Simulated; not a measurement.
# Sb2Te3Sn, r2SCAN: a self-consistent calculation at fixed positions

Program: an electronic-structure code (development build), plane waves with its own PAW datasets. The cell is a crystal's, with a point defect. It was generated, and needn't be a real material.

## Input

Lengths are in Å, energies in eV and positions fractional. Keys for the starting density, mixing and convergence are left out.

```yaml
crystal:
  lattice:
    - [4.164276, 0.106237, 0.059649]
    - [-1.990133, 3.512358, -0.105721]
    - [-1.859098, 0.852737, 13.727389]
  atoms:
    - { symbol: Sb, position: [0.418861, 0.54483, 0.294084] }
    - { symbol: Sb, position: [0.567105, 0.420055, 0.715925] }
    - { symbol: Te, position: [0.180265, 0.895692, 0.437315] }
    - { symbol: Te, position: [0.847868, 0.140523, 0.562496] }
    - { symbol: Sn, position: [0.990791, 0.022767, 0.003177] }
    - { symbol: Te, position: [0.7003, 0.289119, 0.148269] }
kpoints:
  mp_grid: { grid: [5, 5, 2], shift: [0.0, 0.0, 0.0] }
magnetization:
  spin_polarized: false
scf:
  occupations: { method: cold, width: 0.0503 }
  lower_state_search: "off"
hamiltonian:
  pseudopotentials: { kind: paw }
  xc: r2scan
basis:
  ecutwfc: 500
```

## Result

- Free energy: -40019.4336 eV per cell, -6669.9056 eV per atom (its zero depends on the PAW datasets)
- Energy extrapolated to zero smearing: -40019.4333 eV per cell
- Valence electrons: 92
- k-points at the start of the run: 26
- Spin: not polarised

Electrons near each atom are the smooth valence density's integral over a sphere (radii in Å: Sb 1.40, Te 1.40, Sn 1.40). The spheres may overlap, only waves up to 11 Å⁻¹ are summed, and the values aren't ionic charges.

| Atom | Electrons |
|---|---|
| Sb 1 | 12.97 |
| Sb 2 | 12.83 |
| Te 3 | 14.13 |
| Te 4 | 14.07 |
| Sn 5 | 12.01 |
| Te 6 | 14.09 |

Long-wave Fourier components of the smooth valence density, as its integral over the cell times exp(-iG·r), in electrons:

| h k l | d, Å | Re | Im |
|---|---|---|---|
| 0 0 1 | 13.769 | -12.9 | -12.5 |
| 0 0 2 | 6.884 | 4.84 | -12.6 |
| 0 0 3 | 4.590 | 5.08 | -6.36 |
| 1 0 0 | 3.662 | -1.25 | 9.18 |
| 1 0 -1 | 3.616 | 9.33 | 5.44 |
| 0 1 0 | 3.559 | 3.36 | -15.4 |
| 1 -1 0 | 3.489 | 7.77 | -4.75 |
| 1 -1 -1 | 3.486 | 2.90 | -7.60 |
| 0 1 1 | 3.483 | 2.69 | -3.68 |
| 1 0 1 | 3.467 | -5.76 | 10.4 |
| 0 0 4 | 3.442 | 10.9 | 3.67 |
| 0 1 -1 | 3.411 | -6.48 | -7.36 |
| 1 0 -2 | 3.353 | 6.08 | -3.30 |
| 1 -1 1 | 3.288 | 6.91 | 4.09 |

This state isn't known to be the ground state.
